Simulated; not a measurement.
# PdC, r2SCAN: a self-consistent calculation at fixed positions

Program: an electronic-structure code (development build), plane waves with its own PAW datasets. The cell is a known structure type with other elements put in, then strained and with its atoms displaced. It was generated, and needn't be a real material.

## Input

Lengths are in Å, energies in eV and positions fractional. Keys for the starting density, mixing and convergence are left out.

```yaml
crystal:
  lattice:
    - [2.708369, 0.005998, 0.020923]
    - [0.005998, 2.732415, 0.025291]
    - [0.020923, 0.025291, 2.782169]
  atoms:
    - { symbol: Pd, position: [0.541124, 0.47362, 0.565939] }
    - { symbol: C, position: [0.957714, 0.026718, 0.079498] }
kpoints:
  mp_grid: { grid: [7, 7, 6], shift: [0.5, 0.0, 0.5] }
magnetization:
  spin_polarized: false
scf:
  occupations: { method: fermi_dirac, width: 0.0315 }
  lower_state_search: "off"
hamiltonian:
  pseudopotentials: { kind: paw }
  xc: r2scan
basis:
  ecutwfc: 500
```

## Result

- Free energy: -7233.6919 eV per cell, -3616.8460 eV per atom (its zero depends on the PAW datasets)
- Energy extrapolated to zero smearing: -7233.6905 eV per cell
- Valence electrons: 22
- k-points at the start of the run: 147
- Spin: not polarised

Electrons near each atom are the smooth valence density's integral over a sphere (radii in Å: Pd 1.40, C 1.06). The spheres may overlap, only waves up to 11 Å⁻¹ are summed, and the values aren't ionic charges.

| Atom | Electrons |
|---|---|
| Pd 1 | 17.62 |
| C 2 | 3.51 |

Long-wave Fourier components of the smooth valence density, as its integral over the cell times exp(-iG·r), in electrons:

| h k l | d, Å | Re | Im |
|---|---|---|---|
| 0 0 1 | 2.782 | -8.18 | 3.40 |
| 0 1 0 | 2.732 | -8.59 | -2.12 |
| 1 0 0 | 2.708 | -8.35 | 3.25 |
| 0 1 1 | 1.967 | 7.85 | -2.41 |
| 1 0 1 | 1.955 | 6.60 | -4.72 |
| 0 1 -1 | 1.931 | 6.82 | 4.19 |
| 1 1 0 | 1.927 | 7.96 | -0.56 |
| 1 0 -1 | 1.926 | 7.63 | 1.74 |
| 1 -1 0 | 1.919 | 7.22 | -2.50 |
| 1 1 1 | 1.602 | -3.79 | 2.17 |
| 1 -1 -1 | 1.581 | -4.48 | 0.41 |
| 1 -1 1 | 1.578 | -2.71 | 3.49 |
| 1 1 -1 | 1.567 | -4.04 | -1.22 |
| 0 0 2 | 1.391 | 2.49 | -2.78 |

This state isn't known to be the ground state.
